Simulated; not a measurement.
# BeK4As2, a composed functional: a self-consistent calculation at fixed positions

Program: an electronic-structure code (development build), plane waves with its own PAW datasets. The cell is strained, with displaced atoms. It was generated, and needn't be a real material.

## Input

Lengths are in Å, energies in eV and positions fractional. Keys for the starting density, mixing and convergence are left out.

```yaml
crystal:
  lattice:
    - [2.746205, 4.74635, 0.023171]
    - [-3.001639, 4.893825, -0.041498]
    - [0.183047, -3.229407, 8.892761]
  atoms:
    - { symbol: Be, position: [0.989682, 0.995527, 0.006454] }
    - { symbol: K, position: [0.358882, 0.396975, 0.136804] }
    - { symbol: K, position: [0.632107, 0.624654, 0.884113] }
    - { symbol: As, position: [0.057491, 0.115209, 0.23579] }
    - { symbol: As, position: [0.924335, 0.908069, 0.75762] }
    - { symbol: K, position: [0.200548, 0.20784, 0.615738] }
    - { symbol: K, position: [0.773814, 0.804836, 0.378698] }
kpoints:
  mp_grid: { grid: [3, 3, 1], shift: [0, 0, 0] }
magnetization:
  spin_polarized: false
scf:
  occupations: { method: methfessel_paxton, width: 0.1778 }
hamiltonian:
  pseudopotentials: { kind: paw }
  xc:
    exchange: pbe
    correlation: pbe
    exx: { coeff: 0.263, omega: 0.283 }
basis:
  ecutwfc: 420
```

## Result

The hybrid ran on the mesh above. Its free energy and density were then corrected to a 4×4×2 mesh, by adding the change that a PBE run showed between the two meshes.

- Free energy: -15965.2995 eV per cell, -2280.7571 eV per atom (its zero depends on the PAW datasets)
- Valence electrons: 68
- k-points at the start of the run: 5
- Spin: not polarised

Electrons near each atom are the smooth valence density's integral over a sphere (radii in Å: Be 1.31, K 1.40, As 1.40). The spheres may overlap, only waves up to 11 Å⁻¹ are summed, and the values aren't ionic charges.

| Atom | Electrons |
|---|---|
| Be 1 | 1.93 |
| K 2 | 7.84 |
| K 3 | 7.83 |
| As 4 | 14.12 |
| As 5 | 14.01 |
| K 6 | 7.83 |
| K 7 | 7.83 |

Long-wave Fourier components of the smooth valence density, as its integral over the cell times exp(-iG·r), in electrons:

| h k l | d, Å | Re | Im |
|---|---|---|---|
| 0 0 1 | 8.885 | 3.17 | -0.94 |
| 0 1 0 | 4.941 | 15.7 | -0.95 |
| 1 0 0 | 4.759 | 18.9 | 1.41 |
| 0 1 -1 | 4.754 | 5.44 | -0.81 |
| 1 1 -1 | 4.741 | 18.7 | -0.84 |
| 1 1 0 | 4.525 | 1.77 | -0.59 |
| 1 0 -1 | 4.510 | 2.98 | -0.02 |
| 0 0 2 | 4.442 | -23.1 | -1.07 |
| 0 1 1 | 3.984 | -19.2 | 2.16 |
| 1 0 1 | 3.939 | -13.5 | 0.41 |
| 1 1 -2 | 3.908 | -14.4 | -0.46 |
| 0 1 -2 | 3.704 | 4.16 | 1.57 |
| 1 1 1 | 3.568 | 1.36 | -0.29 |
| 1 0 -2 | 3.546 | 1.88 | 1.75 |

This state isn't known to be the ground state.
